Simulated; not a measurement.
# CuCl2Ca2O2, a composed functional: a self-consistent calculation at fixed positions

Program: an electronic-structure code (development build), plane waves with its own PAW datasets. The cell is strained, with displaced atoms. It was generated, and needn't be a real material.

## Input

Lengths are in Å, energies in eV and positions fractional. Keys for the starting density, mixing and convergence are left out.

```yaml
crystal:
  lattice:
    - [-0.00048, 3.879314, 1.4e-05]
    - [3.880774, -0.00048, -0.001196]
    - [1.942471, 1.93939, -7.543399]
  atoms:
    - { symbol: Cu, position: [0.48238, 0.492127, 0.008165] }
    - { symbol: Cl, position: [0.321054, 0.309579, 0.377278] }
    - { symbol: Cl, position: [0.655983, 0.670432, 0.638455] }
    - { symbol: Ca, position: [0.080123, 0.118196, 0.79236] }
    - { symbol: Ca, position: [0.876967, 0.89428, 0.214234] }
    - { symbol: O, position: [0.513002, 0.000858, 0.994685] }
    - { symbol: O, position: [0.002817, 0.517848, 0.999327] }
kpoints:
  mp_grid: { grid: [3, 3, 1], shift: [0, 0, 0] }
magnetization:
  spin_polarized: false
scf:
  occupations: { method: fermi_dirac }
hamiltonian:
  pseudopotentials: { kind: paw }
  xc:
    exchange: pbe
    correlation: pbe
    exx: { coeff: 0.385, omega: 0.322 }
basis:
  ecutwfc: 420
```

## Result

The hybrid ran on the mesh above. Its free energy and density were then corrected to a 5×5×3 mesh, by adding the change that a PBE run showed between the two meshes.

- Free energy: -13564.1621 eV per cell, -1937.7374 eV per atom (its zero depends on the PAW datasets)
- Valence electrons: 65
- k-points at the start of the run: 5
- Spin: not polarised

Electrons near each atom are the smooth valence density's integral over a sphere (radii in Å: Cu 1.40, Cl 1.28, Ca 1.40, O 0.95). The spheres may overlap, only waves up to 11 Å⁻¹ are summed, and the values aren't ionic charges.

| Atom | Electrons |
|---|---|
| Cu 1 | 19.22 |
| Cl 2 | 6.28 |
| Cl 3 | 6.29 |
| Ca 4 | 8.41 |
| Ca 5 | 8.36 |
| O 6 | 5.73 |
| O 7 | 5.73 |

Long-wave Fourier components of the smooth valence density, as its integral over the cell times exp(-iG·r), in electrons:

| h k l | d, Å | Re | Im |
|---|---|---|---|
| 0 0 1 | 7.543 | 25.3 | -0.34 |
| 0 0 2 | 3.771 | 13.8 | -0.70 |
| 0 1 1 | 3.759 | -8.51 | 0.04 |
| 0 1 0 | 3.758 | -9.60 | -0.89 |
| 1 0 0 | 3.757 | -9.76 | -0.31 |
| 1 0 1 | 3.757 | -8.37 | 0.35 |
| 0 1 2 | 3.073 | -11.9 | 1.67 |
| 1 0 -1 | 3.071 | -11.6 | -1.76 |
| 1 0 2 | 3.071 | -12.8 | -0.70 |
| 0 1 -1 | 3.071 | -12.6 | -0.26 |
| 1 -1 0 | 2.744 | 21.7 | 2.62 |
| 1 1 1 | 2.743 | 21.7 | 3.60 |
| 1 -1 -1 | 2.579 | 4.87 | 1.98 |
| 1 1 2 | 2.578 | 3.68 | 1.36 |

This state isn't known to be the ground state.
